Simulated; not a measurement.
# Se4RuCrCu2, r2SCAN: a self-consistent calculation at fixed positions

Program: an electronic-structure code (development build), plane waves with its own PAW datasets. The cell is a crystal's, with a point defect. It was generated, and needn't be a real material.

## Input

Lengths are in Å, energies in eV and positions fractional. Keys for the starting density, mixing and convergence are left out.

```yaml
crystal:
  lattice:
    - [5.404233, 3.275032, -0.087055]
    - [-1.74764, 3.181898, 0.002816]
    - [-1.853452, 1.005253, 6.396937]
  atoms:
    - { symbol: Se, position: [0.096787, 0.615808, 0.743307] }
    - { symbol: Se, position: [0.621944, 0.132055, 0.803483] }
    - { symbol: Ru, position: [0.015712, 0.033859, 0.983302] }
    - { symbol: Cr, position: [0.475473, 0.475452, 0.012441] }
    - { symbol: Cu, position: [0.08903, 0.713969, 0.450059] }
    - { symbol: Cu, position: [0.575622, 0.318287, 0.421579] }
    - { symbol: Se, position: [0.363943, 0.910768, 0.169455] }
    - { symbol: Se, position: [0.884088, 0.418609, 0.213857] }
kpoints:
  mp_grid: { grid: [3, 5, 3], shift: [0.0, 0.5, 0.5] }
magnetization:
  spin_polarized: false
scf:
  occupations: { method: cold, width: 0.145 }
  lower_state_search: "off"
hamiltonian:
  pseudopotentials: { kind: paw }
  xc: r2scan
basis:
  ecutwfc: 500
```

## Result

- Free energy: -44447.2471 eV per cell, -5555.9059 eV per atom (its zero depends on the PAW datasets)
- Energy extrapolated to zero smearing: -44447.2476 eV per cell
- Valence electrons: 132
- k-points at the start of the run: 23
- Spin: not polarised

Electrons near each atom are the smooth valence density's integral over a sphere (radii in Å: Se 1.40, Ru 1.40, Cr 1.40, Cu 1.40). The spheres may overlap, only waves up to 11 Å⁻¹ are summed, and the values aren't ionic charges.

| Atom | Electrons |
|---|---|
| Se 1 | 15.75 |
| Se 2 | 15.16 |
| Ru 3 | 15.36 |
| Cr 4 | 13.70 |
| Cu 5 | 19.14 |
| Cu 6 | 18.40 |
| Se 7 | 15.59 |
| Se 8 | 15.20 |

Long-wave Fourier components of the smooth valence density, as its integral over the cell times exp(-iG·r), in electrons:

| h k l | d, Å | Re | Im |
|---|---|---|---|
| 0 0 1 | 6.379 | 8.60 | -11.9 |
| 1 0 0 | 6.200 | 3.60 | -4.08 |
| 1 0 -1 | 4.937 | -4.47 | -5.64 |
| 1 0 1 | 4.077 | -5.10 | 3.78 |
| 0 1 1 | 3.491 | 13.4 | -1.23 |
| 0 1 0 | 3.486 | -10.6 | -3.28 |
| 0 0 2 | 3.190 | 3.76 | 13.3 |
| 1 1 0 | 3.166 | 27.7 | 23.6 |
| 2 0 0 | 3.100 | 38.0 | -23.8 |
| 1 0 -2 | 3.083 | 7.17 | -3.68 |
| 1 -1 -1 | 3.057 | 32.3 | 19.4 |
| 1 1 1 | 3.028 | -29.4 | -29.6 |
| 2 0 -1 | 3.022 | -27.0 | 29.9 |
| 1 -1 0 | 2.926 | -34.2 | -30.9 |

This state isn't known to be the ground state.
